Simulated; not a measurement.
# O4Ru2, PBE: a self-consistent calculation at fixed positions

Program: an electronic-structure code (development build), plane waves with its own PAW datasets. The cell is a known structure type with other elements put in, then strained and with its atoms displaced. It was generated, and needn't be a real material.

## Input

Lengths are in Å, energies in eV and positions fractional. Keys for the starting density, mixing and convergence are left out.

```yaml
crystal:
  lattice:
    - [4.377952, -0.008595, 0.020067]
    - [-0.008595, 4.427226, -0.049416]
    - [0.013813, -0.034015, 3.019761]
  atoms:
    - { symbol: O, position: [0.333204, 0.313479, 0.917175] }
    - { symbol: O, position: [0.19311, 0.806349, 0.499998] }
    - { symbol: O, position: [0.704662, 0.688963, 0.01916] }
    - { symbol: O, position: [0.810362, 0.189764, 0.507358] }
    - { symbol: Ru, position: [0.005965, 0.013948, 0.977944] }
    - { symbol: Ru, position: [0.527258, 0.51013, 0.527349] }
kpoints:
  mp_grid: { grid: [4, 4, 6], shift: [0.5, 0.0, 0.0] }
magnetization:
  spin_polarized: false
scf:
  occupations: { method: fermi_dirac }
  lower_state_search: "off"
hamiltonian:
  pseudopotentials: { kind: paw }
  xc: pbe
basis:
  ecutwfc: 420
```

## Result

- Free energy: -14021.6679 eV per cell, -2336.9446 eV per atom (its zero depends on the PAW datasets)
- Energy extrapolated to zero smearing: -14021.6057 eV per cell
- Valence electrons: 56
- k-points at the start of the run: 48
- Spin: not polarised

Electrons near each atom are the smooth valence density's integral over a sphere (radii in Å: O 0.95, Ru 1.40). The spheres may overlap, only waves up to 11 Å⁻¹ are summed, and the values aren't ionic charges.

| Atom | Electrons |
|---|---|
| O 1 | 5.91 |
| O 2 | 5.80 |
| O 3 | 5.87 |
| O 4 | 5.87 |
| Ru 5 | 16.25 |
| Ru 6 | 16.76 |

Long-wave Fourier components of the smooth valence density, as the integral over the cell of the density times exp(-iG·r), in electrons:

| h k l | d, Å | Re | Im |
|---|---|---|---|
| 0 1 0 | 4.426 | -0.23 | -0.20 |
| 1 0 0 | 4.378 | -0.11 | 2.05 |
| 1 -1 0 | 3.119 | 21.8 | -1.42 |
| 1 1 0 | 3.107 | 22.0 | -2.70 |
| 0 0 1 | 3.019 | -0.56 | 4.85 |
| 0 1 -1 | 2.521 | 7.81 | 0.02 |
| 1 0 1 | 2.496 | 11.7 | -1.80 |
| 1 0 -1 | 2.475 | 8.12 | 0.20 |
| 0 1 1 | 2.469 | 12.3 | -1.49 |
| 0 2 0 | 2.213 | 3.54 | -2.10 |
| 1 -1 1 | 2.194 | 11.4 | 3.49 |
| 2 0 0 | 2.189 | 3.47 | -1.54 |
| 1 1 -1 | 2.175 | -9.64 | -0.55 |
| 1 1 1 | 2.155 | -11.9 | 2.37 |

This state isn't known to be the ground state.
